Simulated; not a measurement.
# Ag2Si2Ho2, r2SCAN: a self-consistent calculation at fixed positions

Program: an electronic-structure code (development build), plane waves with its own PAW datasets. The cell is a known structure type with other elements put in, at an estimated volume. It was generated, and needn't be a real material.

## Input

Lengths are in Å, energies in eV and positions fractional. Keys for the starting density, mixing and convergence are left out.

```yaml
crystal:
  lattice:
    - [4.27245258, 0.0, 0.0]
    - [-2.13622579, 3.7000549, 0.0]
    - [0.0, 0.0, 7.59581536]
  atoms:
    - { symbol: Ag, position: [0.3333, 0.6667, 0.25] }
    - { symbol: Ag, position: [0.6666, 0.3333, 0.75] }
    - { symbol: Si, position: [0.3333, 0.6667, 0.75] }
    - { symbol: Si, position: [0.6666, 0.3333, 0.25] }
    - { symbol: Ho, position: [0.0, 0.0, 0.0], spin: 4.0 }
    - { symbol: Ho, position: [0.0, 0.0, 0.5], spin: 4.0 }
kpoints:
  mp_grid: { grid: [5, 5, 3], shift: [0.0, 0.0, 0.0] }
magnetization:
  spin_polarized: true
  magnetic_field: 31.71
scf:
  occupations: { method: fermi_dirac }
hamiltonian:
  pseudopotentials: { kind: paw }
  xc: r2scan
basis:
  ecutwfc: 500
```

## Result

- Free energy: -39153.3601 eV per cell, -6525.5600 eV per atom (its zero depends on the PAW datasets)
- Energy extrapolated to zero smearing: -39153.3063 eV per cell
- Valence electrons: 88
- k-points at the start of the run: 38 (the crystal's symmetry wasn't imposed)
- Spin: collinear
- Total spin moment of the cell: about 7.8 μB

Electrons near each atom are the smooth valence density's integral over a sphere (radii in Å: Ag 1.40, Si 1.40, Ho 1.40). The spheres may overlap, only waves up to 11 Å⁻¹ are summed, and the values aren't ionic charges. The spin moments are the program's own, from other spheres that don't overlap.

| Atom | Electrons | Spin moment, μB |
|---|---|---|
| Ag 1 | 18.42 | 0.00 |
| Ag 2 | 18.42 | 0.00 |
| Si 3 | 3.53 | -0.02 |
| Si 4 | 3.53 | -0.02 |
| Ho 5 | 18.75 | 3.86 |
| Ho 6 | 18.75 | 3.86 |

Long-wave Fourier components of the smooth valence density, as the integral over the cell of the density times exp(-iG·r), in electrons:

| h k l | d, Å | Re | Im |
|---|---|---|---|
| 0 0 2 | 3.798 | -1.96 | 0.00 |
| 0 1 0 | 3.700 | 14.2 | 0.00 |
| 1 0 0 | 3.700 | 14.2 | -0.01 |
| 1 -1 0 | 3.700 | 14.2 | -0.01 |
| 0 1 1 | 3.326 | 20.9 | 0.00 |
| 0 1 -1 | 3.326 | -20.9 | 0.00 |
| 1 0 1 | 3.326 | -20.9 | -0.01 |
| 1 0 -1 | 3.326 | 20.9 | 0.01 |
| 1 -1 1 | 3.326 | 20.9 | 0.01 |
| 1 -1 -1 | 3.326 | -20.9 | -0.01 |
| 0 1 2 | 2.650 | 36.5 | 0.00 |
| 0 1 -2 | 2.650 | 36.5 | 0.00 |
| 1 0 2 | 2.650 | 36.6 | 0.00 |
| 1 0 -2 | 2.650 | 36.6 | 0.00 |

This state isn't known to be the ground state. An open f shell has many self-consistent states, and a run often ends in a higher one.
